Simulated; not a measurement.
# Sr3NSn, a composed functional: a self-consistent calculation at fixed positions

Program: an electronic-structure code (development build), plane waves with its own PAW datasets. The cell is a known structure type with other elements put in, then strained and with its atoms displaced. It was generated, and needn't be a real material.

## Input

Lengths are in Å, energies in eV and positions fractional. Keys for the starting density, mixing and convergence are left out.

```yaml
crystal:
  lattice:
    - [4.908173, -0.006292, 0.05208]
    - [-0.006292, 4.812494, 0.061155]
    - [0.05208, 0.061155, 5.156316]
  atoms:
    - { symbol: Sr, position: [0.985628, 0.514467, 0.482934] }
    - { symbol: Sr, position: [0.54233, 0.962581, 0.48546] }
    - { symbol: Sr, position: [0.511045, 0.578439, 0.012831] }
    - { symbol: "N", position: [0.495345, 0.522505, 0.487582] }
    - { symbol: Sn, position: [0.976358, 0.016166, 0.999467] }
kpoints:
  mp_grid: { grid: [2, 2, 2], shift: [0, 0, 0] }
magnetization:
  spin_polarized: false
scf:
  occupations: { method: fermi_dirac }
hamiltonian:
  pseudopotentials: { kind: paw }
  xc: { exchange: pbesol, correlation: pbesol, exx: { coeff: 0.333 } }
basis:
  ecutwfc: 420
```

## Result

The hybrid ran on the mesh above. Its free energy and density were then corrected to a 4×4×4 mesh, by adding the change that a PBEsol run showed between the two meshes.

- Free energy: -16909.8072 eV per cell, -3381.9614 eV per atom (its zero depends on the PAW datasets)
- Valence electrons: 49
- k-points at the start of the run: 8
- Spin: not polarised

Electrons near each atom are the smooth valence density's integral over a sphere (radii in Å: Sr 1.40, N 1.02, Sn 1.40). The spheres may overlap, only waves up to 11 Å⁻¹ are summed, and the values aren't ionic charges.

| Atom | Electrons |
|---|---|
| Sr 1 | 8.20 |
| Sr 2 | 8.37 |
| Sr 3 | 8.17 |
| N 4 | 4.89 |
| Sn 5 | 12.35 |

Long-wave Fourier components of the smooth valence density, as its integral over the cell times exp(-iG·r), in electrons:

| h k l | d, Å | Re | Im |
|---|---|---|---|
| 0 0 1 | 5.154 | -0.51 | -2.37 |
| 1 0 0 | 4.907 | -0.42 | 4.52 |
| 0 1 0 | 4.811 | 0.20 | 5.11 |
| 1 0 1 | 3.591 | 7.99 | 0.63 |
| 0 1 1 | 3.561 | 9.11 | 0.14 |
| 1 0 -1 | 3.518 | 7.47 | -0.75 |
| 0 1 -1 | 3.475 | 8.11 | -1.51 |
| 1 -1 0 | 3.441 | 7.72 | 6.74 |
| 1 1 0 | 3.430 | 6.91 | -2.63 |
| 1 1 1 | 2.899 | 16.8 | -1.39 |
| 1 -1 -1 | 2.866 | 16.0 | 1.57 |
| 1 -1 1 | 2.858 | 16.5 | 2.05 |
| 1 1 -1 | 2.814 | 16.6 | -1.97 |
| 0 0 2 | 2.577 | 21.2 | 1.44 |

This state isn't known to be the ground state.
